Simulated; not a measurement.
# Dy2S4Rb2, r2SCAN: a self-consistent calculation at fixed positions

Program: an electronic-structure code (development build), plane waves with its own PAW datasets. The cell is strained, with displaced atoms. It was generated, and needn't be a real material.

## Input

Lengths are in Å, energies in eV and positions fractional. Keys for the starting density, mixing and convergence are left out.

```yaml
crystal:
  lattice:
    - [6.140282, 3.74399, -0.010044]
    - [-1.893374, 3.478315, -0.021558]
    - [-0.065877, -2.403682, 7.301692]
  atoms:
    - { symbol: Dy, position: [0.229292, 0.77828, 0.49525], spin: 5.0 }
    - { symbol: Dy, position: [0.739049, 0.247152, 0.500593], spin: -5.0 }
    - { symbol: S, position: [0.151835, 0.382282, 0.702008] }
    - { symbol: S, position: [0.632506, 0.828292, 0.68667] }
    - { symbol: S, position: [0.377442, 0.140857, 0.309241] }
    - { symbol: S, position: [0.861351, 0.620815, 0.331749] }
    - { symbol: Rb, position: [0.986053, 0.967277, 0.987023] }
    - { symbol: Rb, position: [0.508591, 0.511344, 0.026385] }
kpoints:
  mp_grid: { grid: [3, 5, 3], shift: [0.0, 0.5, 0.0] }
magnetization:
  spin_polarized: true
scf:
  occupations: { method: fermi_dirac }
hamiltonian:
  pseudopotentials: { kind: paw }
  xc: r2scan
basis:
  ecutwfc: 500
```

## Result

- Free energy: -31431.3897 eV per cell, -3928.9237 eV per atom (its zero depends on the PAW datasets)
- Energy extrapolated to zero smearing: -31431.3868 eV per cell
- Valence electrons: 82
- k-points at the start of the run: 23
- Spin: collinear
- Total spin moment of the cell: about 0.0 μB

Electrons near each atom are the smooth valence density's integral over a sphere (radii in Å: Dy 1.40, S 1.32, Rb 1.40). The spheres may overlap, only waves up to 11 Å⁻¹ are summed, and the values aren't ionic charges. The spin moments are the program's own, from other spheres that don't overlap.

| Atom | Electrons | Spin moment, μB |
|---|---|---|
| Dy 1 | 17.75 | 4.90 |
| Dy 2 | 17.87 | -4.89 |
| S 3 | 5.46 | 0.01 |
| S 4 | 5.48 | -0.01 |
| S 5 | 5.46 | 0.01 |
| S 6 | 5.53 | -0.01 |
| Rb 7 | 7.50 | 0.00 |
| Rb 8 | 7.51 | 0.00 |

Long-wave Fourier components of the smooth valence density, as the integral over the cell of the density times exp(-iG·r), in electrons:

| h k l | d, Å | Re | Im |
|---|---|---|---|
| 0 0 1 | 7.289 | -29.2 | -0.66 |
| 1 0 0 | 7.085 | 0.12 | 1.13 |
| 1 0 -1 | 5.558 | -0.83 | -1.81 |
| 1 0 1 | 4.708 | -0.80 | 1.64 |
| 0 1 -1 | 3.828 | -1.57 | 0.60 |
| 0 1 0 | 3.807 | 1.35 | 1.69 |
| 0 0 2 | 3.644 | 28.2 | 0.80 |
| 2 0 0 | 3.543 | -19.2 | -4.99 |
| 1 1 -1 | 3.499 | -12.5 | 1.35 |
| 1 0 -2 | 3.482 | 1.14 | -1.51 |
| 2 0 -1 | 3.415 | 25.1 | 6.13 |
| 1 1 0 | 3.356 | 23.4 | 1.19 |
| 1 -1 0 | 3.351 | -14.7 | -5.47 |
| 1 -1 1 | 3.250 | 23.0 | 5.69 |

This state isn't known to be the ground state. An open f shell has many self-consistent states, and a run often ends in a higher one.
